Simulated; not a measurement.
# CsBiN3O6, a composed functional: a self-consistent calculation at fixed positions

Program: an electronic-structure code (development build), plane waves with its own PAW datasets. The cell is a known structure type with other elements put in, at an estimated volume. It was generated, and needn't be a real material.

## Input

Lengths are in Å, energies in eV and positions fractional. Keys for the starting density, mixing and convergence are left out.

```yaml
crystal:
  lattice:
    - [5.532694, 0.0, 0.0]
    - [0.0, 5.532694, 0.0]
    - [0.0, 0.0, 5.532694]
  atoms:
    - { symbol: Cs, position: [0.0, 0.0, 0.0] }
    - { symbol: Bi, position: [0.5, 0.5, 0.5] }
    - { symbol: "N", position: [0.0, 0.5, 0.5] }
    - { symbol: "N", position: [0.5, 0.0, 0.5] }
    - { symbol: "N", position: [0.5, 0.5, 0.0] }
    - { symbol: O, position: [0.0, 0.24, 0.5] }
    - { symbol: O, position: [0.0, 0.76, 0.5] }
    - { symbol: O, position: [0.5, 0.0, 0.24] }
    - { symbol: O, position: [0.5, 0.0, 0.76] }
    - { symbol: O, position: [0.24, 0.5, 0.0] }
    - { symbol: O, position: [0.76, 0.5, 0.0] }
kpoints:
  mp_grid: { grid: [3, 3, 3], shift: [0.0, 0.0, 0.0] }
magnetization:
  spin_polarized: false
scf:
  occupations: { method: fermi_dirac }
  lower_state_search: "off"
hamiltonian:
  pseudopotentials: { kind: paw }
  xc: { exchange: { pbe: 0.76, rpbe: 0.24 }, correlation: pbe }
basis:
  ecutwfc: 420
```

## Result

- Free energy: -22609.9568 eV per cell, -2055.4506 eV per atom (its zero depends on the PAW datasets)
- Energy extrapolated to zero smearing: -22609.7400 eV per cell
- Valence electrons: 75
- k-points at the start of the run: 4
- Spin: not polarised

Electrons near each atom are the smooth valence density's integral over a sphere (radii in Å: Cs 1.40, Bi 1.40, N 1.02, O 0.95). The spheres may overlap, only waves up to 11 Å⁻¹ are summed, and the values aren't ionic charges.

| Atom | Electrons |
|---|---|
| Cs 1 | 6.72 |
| Bi 2 | 12.49 |
| N 3 | 4.97 |
| N 4 | 4.97 |
| N 5 | 4.97 |
| O 6 | 5.53 |
| O 7 | 5.53 |
| O 8 | 5.53 |
| O 9 | 5.53 |
| O 10 | 5.53 |
| O 11 | 5.53 |

Long-wave Fourier components of the smooth valence density, as its integral over the cell times exp(-iG·r), in electrons:

| h k l | d, Å | Re | Im |
|---|---|---|---|
| 0 0 1 | 5.533 | -9.16 | 0.00 |
| 0 1 0 | 5.533 | -9.16 | 0.00 |
| 1 0 0 | 5.533 | -9.16 | 0.00 |
| 0 1 1 | 3.912 | 0.73 | 0.00 |
| 0 1 -1 | 3.912 | 0.73 | 0.00 |
| 1 0 1 | 3.912 | 0.73 | 0.00 |
| 1 0 -1 | 3.912 | 0.73 | 0.00 |
| 1 1 0 | 3.912 | 0.73 | 0.00 |
| 1 -1 0 | 3.912 | 0.73 | 0.00 |
| 1 1 1 | 3.194 | 3.17 | 0.00 |
| 1 1 -1 | 3.194 | 3.17 | 0.00 |
| 1 -1 1 | 3.194 | 3.17 | 0.00 |
| 1 -1 -1 | 3.194 | 3.17 | 0.00 |
| 0 0 2 | 2.766 | 26.3 | 0.00 |

This state isn't known to be the ground state.
